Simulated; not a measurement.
# As4Ti4La6, PBE: a self-consistent calculation at fixed positions

Program: an electronic-structure code (development build), plane waves with its own PAW datasets. The cell is disordered. It was generated, and needn't be a real material.

## Input

Lengths are in Å, energies in eV and positions fractional. Keys for the starting density, mixing and convergence are left out.

```yaml
crystal:
  lattice:
    - [8.030896, -0.339448, 0.804244]
    - [1.307144, 7.235228, -0.401563]
    - [-0.819148, -0.069015, 6.546904]
  atoms:
    - { symbol: As, position: [0.565841, 0.888994, 0.561719] }
    - { symbol: As, position: [0.044039, 0.059742, 0.988653] }
    - { symbol: Ti, position: [0.71408, 0.022564, 0.219722] }
    - { symbol: Ti, position: [0.991721, 0.740567, 0.147038] }
    - { symbol: La, position: [0.434979, 0.268911, 0.482336] }
    - { symbol: La, position: [0.102697, 0.501838, 0.741923] }
    - { symbol: La, position: [0.403641, 0.211897, 0.976525] }
    - { symbol: La, position: [0.460761, 0.722888, 0.164414] }
    - { symbol: La, position: [0.783561, 0.382427, 0.01874] }
    - { symbol: La, position: [0.059347, 0.088615, 0.44152] }
    - { symbol: As, position: [0.749665, 0.711221, 0.789133] }
    - { symbol: As, position: [0.145183, 0.4182, 0.24294] }
    - { symbol: Ti, position: [0.775148, 0.431498, 0.500691] }
    - { symbol: Ti, position: [0.285895, 0.854739, 0.752968] }
kpoints:
  mp_grid: { grid: [3, 3, 3], shift: [0.5, 0.0, 0.5] }
magnetization:
  spin_polarized: false
scf:
  occupations: { method: fermi_dirac }
  lower_state_search: "off"
hamiltonian:
  pseudopotentials: { kind: paw }
  xc: pbe
basis:
  ecutwfc: 420
```

## Result

- Free energy: -66924.2046 eV per cell, -4780.3003 eV per atom (its zero depends on the PAW datasets)
- Energy extrapolated to zero smearing: -66923.8382 eV per cell
- Valence electrons: 174
- k-points at the start of the run: 14
- Spin: not polarised

Electrons near each atom are the smooth valence density's integral over a sphere (radii in Å: As 1.40, Ti 1.40, La 1.40). The spheres may overlap, only waves up to 11 Å⁻¹ are summed, and the values aren't ionic charges.

| Atom | Electrons |
|---|---|
| As 1 | 14.14 |
| As 2 | 14.07 |
| Ti 3 | 10.71 |
| Ti 4 | 10.71 |
| La 5 | 8.39 |
| La 6 | 8.35 |
| La 7 | 8.38 |
| La 8 | 8.23 |
| La 9 | 8.36 |
| La 10 | 8.33 |
| As 11 | 14.10 |
| As 12 | 14.15 |
| Ti 13 | 10.67 |
| Ti 14 | 10.72 |

Long-wave Fourier components of the smooth valence density, as its integral over the cell times exp(-iG·r), in electrons:

| h k l | d, Å | Re | Im |
|---|---|---|---|
| 1 0 0 | 8.009 | 9.88 | 5.06 |
| 0 1 0 | 7.275 | 6.53 | 4.12 |
| 0 0 1 | 6.573 | 7.34 | -5.14 |
| 1 1 0 | 5.766 | -22.7 | -10.0 |
| 1 0 -1 | 5.114 | 21.2 | 4.37 |
| 0 1 -1 | 5.095 | 21.2 | 1.01 |
| 1 -1 0 | 5.071 | 0.77 | 4.91 |
| 1 0 1 | 5.049 | 17.5 | -15.6 |
| 0 1 1 | 4.685 | -14.6 | 5.02 |
| 1 1 -1 | 4.508 | -9.12 | 11.8 |
| 1 1 1 | 4.180 | 33.4 | -0.65 |
| 1 -1 1 | 4.117 | 29.3 | -6.78 |
| 2 0 0 | 4.005 | -0.17 | -17.2 |
| 1 -1 -1 | 3.921 | -4.45 | -8.20 |

This state isn't known to be the ground state.
